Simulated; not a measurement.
# Sb8Pt4, r2SCAN: a self-consistent calculation at fixed positions

Program: an electronic-structure code (development build), plane waves with its own PAW datasets. The cell is disordered. It was generated, and needn't be a real material.

## Input

Lengths are in Å, energies in eV and positions fractional. Keys for the starting density, mixing and convergence are left out.

```yaml
crystal:
  lattice:
    - [6.029831, -0.097093, 0.566951]
    - [-1.11443, 7.048421, -1.075886]
    - [0.279219, -0.692558, 6.356372]
  atoms:
    - { symbol: Sb, position: [0.905033, 0.615595, 0.259224] }
    - { symbol: Sb, position: [0.109601, 0.9975, 0.190885] }
    - { symbol: Sb, position: [0.662731, 0.058383, 0.159765] }
    - { symbol: Sb, position: [0.955976, 0.316906, 0.8771] }
    - { symbol: Sb, position: [0.315984, 0.108598, 0.626871] }
    - { symbol: Sb, position: [0.806112, 0.706718, 0.876683] }
    - { symbol: Sb, position: [0.389449, 0.815607, 0.825405] }
    - { symbol: Sb, position: [0.374655, 0.746725, 0.305929] }
    - { symbol: Pt, position: [0.708732, 0.368922, 0.537513] }
    - { symbol: Pt, position: [0.209579, 0.390539, 0.426545] }
    - { symbol: Pt, position: [0.850775, 0.953347, 0.587571] }
    - { symbol: Pt, position: [0.497958, 0.394718, 0.033357] }
kpoints:
  mp_grid: { grid: [3, 3, 3], shift: [0.5, 0.5, 0.0] }
magnetization:
  spin_polarized: false
scf:
  occupations: { method: fermi_dirac }
  lower_state_search: "off"
hamiltonian:
  pseudopotentials: { kind: paw }
  xc: r2scan
basis:
  ecutwfc: 500
```

## Result

- Free energy: -102135.5329 eV per cell, -8511.2944 eV per atom (its zero depends on the PAW datasets)
- Energy extrapolated to zero smearing: -102135.4398 eV per cell
- Valence electrons: 192
- k-points at the start of the run: 14
- Spin: not polarised

Electrons near each atom are the smooth valence density's integral over a sphere (radii in Å: Sb 1.40, Pt 1.40). The spheres may overlap, only waves up to 11 Å⁻¹ are summed, and the values aren't ionic charges.

| Atom | Electrons |
|---|---|
| Sb 1 | 13.18 |
| Sb 2 | 13.20 |
| Sb 3 | 13.18 |
| Sb 4 | 13.10 |
| Sb 5 | 13.14 |
| Sb 6 | 13.18 |
| Sb 7 | 13.14 |
| Sb 8 | 13.20 |
| Pt 9 | 16.87 |
| Pt 10 | 16.84 |
| Pt 11 | 16.98 |
| Pt 12 | 16.87 |

Long-wave Fourier components of the smooth valence density, as its integral over the cell times exp(-iG·r), in electrons:

| h k l | d, Å | Re | Im |
|---|---|---|---|
| 0 1 0 | 6.884 | 1.16 | -5.59 |
| 0 0 1 | 6.151 | -5.93 | -7.49 |
| 1 0 0 | 5.928 | -0.04 | 8.95 |
| 0 1 -1 | 5.261 | -7.90 | 3.93 |
| 1 -1 0 | 4.879 | 4.88 | -6.48 |
| 1 0 1 | 4.487 | -19.4 | 7.09 |
| 1 -1 1 | 4.393 | -0.95 | -1.76 |
| 1 1 0 | 4.184 | 0.76 | -4.67 |
| 0 1 1 | 4.119 | 2.16 | 15.5 |
| 1 0 -1 | 4.079 | 2.03 | 8.23 |
| 1 1 -1 | 3.595 | -12.1 | 1.63 |
| 0 2 0 | 3.442 | 3.50 | 26.3 |
| 1 -1 -1 | 3.429 | -0.56 | -7.28 |
| 0 2 -1 | 3.371 | 3.65 | 10.7 |

This state isn't known to be the ground state.
